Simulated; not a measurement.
# Pb5H4Nd2, r2SCAN: a self-consistent calculation at fixed positions

Program: an electronic-structure code (development build), plane waves with its own PAW datasets. The cell is a stack of two films. It was generated, and needn't be a real material.

## Input

Lengths are in Å, energies in eV and positions fractional. Keys for the starting density, mixing and convergence are left out.

```yaml
crystal:
  lattice:
    - [3.772412, 0.115274, 0.057108]
    - [1.986036, 3.12835, 0.098571]
    - [0.317591, 0.449614, 20.811411]
  atoms:
    - { symbol: Pb, position: [0.094886, 0.533181, 0.060761] }
    - { symbol: Pb, position: [0.414688, 0.902188, 0.188003] }
    - { symbol: Pb, position: [0.765664, 0.221198, 0.314023] }
    - { symbol: Pb, position: [0.110953, 0.569789, 0.445288] }
    - { symbol: Pb, position: [0.402607, 0.884504, 0.569477] }
    - { symbol: H, position: [0.816379, 0.578659, 0.762614] }
    - { symbol: H, position: [0.186359, 0.821222, 0.934637] }
    - { symbol: H, position: [0.165659, 0.884116, 0.671228] }
    - { symbol: H, position: [0.453584, 0.21602, 0.851395] }
    - { symbol: Nd, position: [0.475441, 0.219867, 0.723304] }
    - { symbol: Nd, position: [0.829399, 0.542375, 0.896542] }
kpoints:
  mp_grid: { grid: [6, 6, 1], shift: [0.0, 0.0, 0.5] }
magnetization:
  spin_polarized: false
scf:
  occupations: { method: fermi_dirac }
  lower_state_search: standard
hamiltonian:
  pseudopotentials: { kind: paw }
  xc: r2scan
total_charge: -2
basis:
  ecutwfc: 500
```

## Result

- Free energy: -74334.4127 eV per cell, -6757.6739 eV per atom (its zero depends on the PAW datasets)
- Energy extrapolated to zero smearing: -74334.0257 eV per cell
- Valence electrons: 104
- k-points at the start of the run: 20
- Spin: not polarised

Electrons near each atom are the smooth valence density's integral over a sphere (radii in Å: Pb 1.40, H 0.66, Nd 1.40). The spheres may overlap, only waves up to 11 Å⁻¹ are summed, and the values aren't ionic charges.

| Atom | Electrons |
|---|---|
| Pb 1 | 12.06 |
| Pb 2 | 12.09 |
| Pb 3 | 12.08 |
| Pb 4 | 12.08 |
| Pb 5 | 12.09 |
| H 6 | 0.71 |
| H 7 | 0.71 |
| H 8 | 0.68 |
| H 9 | 0.70 |
| Nd 10 | 11.65 |
| Nd 11 | 11.65 |

Long-wave Fourier components of the smooth valence density, as its integral over the cell times exp(-iG·r), in electrons:

| h k l | d, Å | Re | Im |
|---|---|---|---|
| 0 0 1 | 20.789 | -3.09 | -4.47 |
| 0 0 2 | 10.395 | -0.26 | -1.37 |
| 0 0 3 | 6.930 | -2.78 | 0.13 |
| 0 0 4 | 5.197 | -0.66 | 1.76 |
| 0 0 5 | 4.158 | -12.3 | 2.00 |
| 0 0 6 | 3.465 | -14.5 | -15.3 |
| 1 1 0 | 3.301 | -13.2 | 0.11 |
| 1 1 1 | 3.284 | -9.88 | -9.60 |
| 1 1 -1 | 3.236 | -6.51 | 5.05 |
| 1 1 2 | 3.191 | -14.9 | 8.92 |
| 1 0 0 | 3.123 | -3.10 | -6.08 |
| 1 1 -2 | 3.103 | -3.22 | -4.33 |
| 1 0 1 | 3.089 | 6.45 | -1.44 |
| 1 0 -1 | 3.088 | 6.82 | 10.6 |

This state isn't known to be the ground state.
